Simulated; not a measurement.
# As4Se6, PBE: a self-consistent calculation at fixed positions

Program: an electronic-structure code (development build), plane waves with its own PAW datasets. The cell is a known structure type with other elements put in, at an estimated volume. It was generated, and needn't be a real material. It carries a charge of -1 e.

## Input

Lengths are in Å, energies in eV and positions fractional. Keys for the starting density, mixing and convergence are left out.

```yaml
crystal:
  lattice:
    - [0.0, 3.823549, 0.0]
    - [6.826677, -1.911774, 0.0]
    - [0.830439, 0.0, -9.378855]
  atoms:
    - { symbol: As, position: [0.6129, 0.2258, 0.5596] }
    - { symbol: As, position: [0.3871, 0.7742, 0.4404] }
    - { symbol: As, position: [0.201, 0.402, 0.8592] }
    - { symbol: As, position: [0.799, 0.598, 0.1408] }
    - { symbol: Se, position: [0.0289, 0.0578, 0.7116] }
    - { symbol: Se, position: [0.9711, 0.9422, 0.2884] }
    - { symbol: Se, position: [0.778, 0.556, 0.6594] }
    - { symbol: Se, position: [0.222, 0.444, 0.3406] }
    - { symbol: Se, position: [0.3747, 0.7494, 0.9637] }
    - { symbol: Se, position: [0.6253, 0.2506, 0.0363] }
kpoints:
  mp_grid: { grid: [5, 3, 2], shift: [0.5, 0.5, 0.0] }
magnetization:
  spin_polarized: false
scf:
  occupations: { method: cold, width: 0.2911 }
  lower_state_search: "off"
hamiltonian:
  pseudopotentials: { kind: paw }
  xc: pbe
total_charge: -1
basis:
  ecutwfc: 420
```

## Result

- Free energy: -52230.8970 eV per cell, -5223.0897 eV per atom (its zero depends on the PAW datasets)
- Energy extrapolated to zero smearing: -52230.8670 eV per cell
- Valence electrons: 157
- k-points at the start of the run: 16
- Spin: not polarised

Electrons near each atom are the smooth valence density's integral over a sphere (radii in Å: As 1.40, Se 1.40). The spheres may overlap, only waves up to 11 Å⁻¹ are summed, and the values aren't ionic charges.

| Atom | Electrons |
|---|---|
| As 1 | 13.85 |
| As 2 | 13.85 |
| As 3 | 13.80 |
| As 4 | 13.80 |
| Se 5 | 14.93 |
| Se 6 | 14.93 |
| Se 7 | 14.95 |
| Se 8 | 14.95 |
| Se 9 | 14.93 |
| Se 10 | 14.93 |

Long-wave Fourier components of the smooth valence density, as the integral over the cell of the density times exp(-iG·r), in electrons:

| h k l | d, Å | Re | Im |
|---|---|---|---|
| 0 0 1 | 9.379 | -2.46 | 0.00 |
| 0 1 0 | 6.800 | -18.3 | 0.00 |
| 0 1 1 | 5.752 | 6.98 | 0.00 |
| 0 1 -1 | 5.288 | -25.1 | 0.00 |
| 0 0 2 | 4.689 | 2.34 | 0.00 |
| 0 1 2 | 4.030 | -14.5 | 0.00 |
| 0 1 -2 | 3.711 | 4.97 | 0.00 |
| 1 -1 0 | 3.681 | 0.83 | 0.00 |
| 1 0 0 | 3.681 | 0.84 | 0.00 |
| 1 0 1 | 3.455 | -5.34 | 0.00 |
| 1 -1 -1 | 3.455 | -5.34 | 0.00 |
| 0 2 0 | 3.400 | -1.42 | 0.00 |
| 1 0 -1 | 3.399 | -3.71 | 0.00 |
| 1 -1 1 | 3.399 | -3.71 | 0.00 |

This state isn't known to be the ground state.
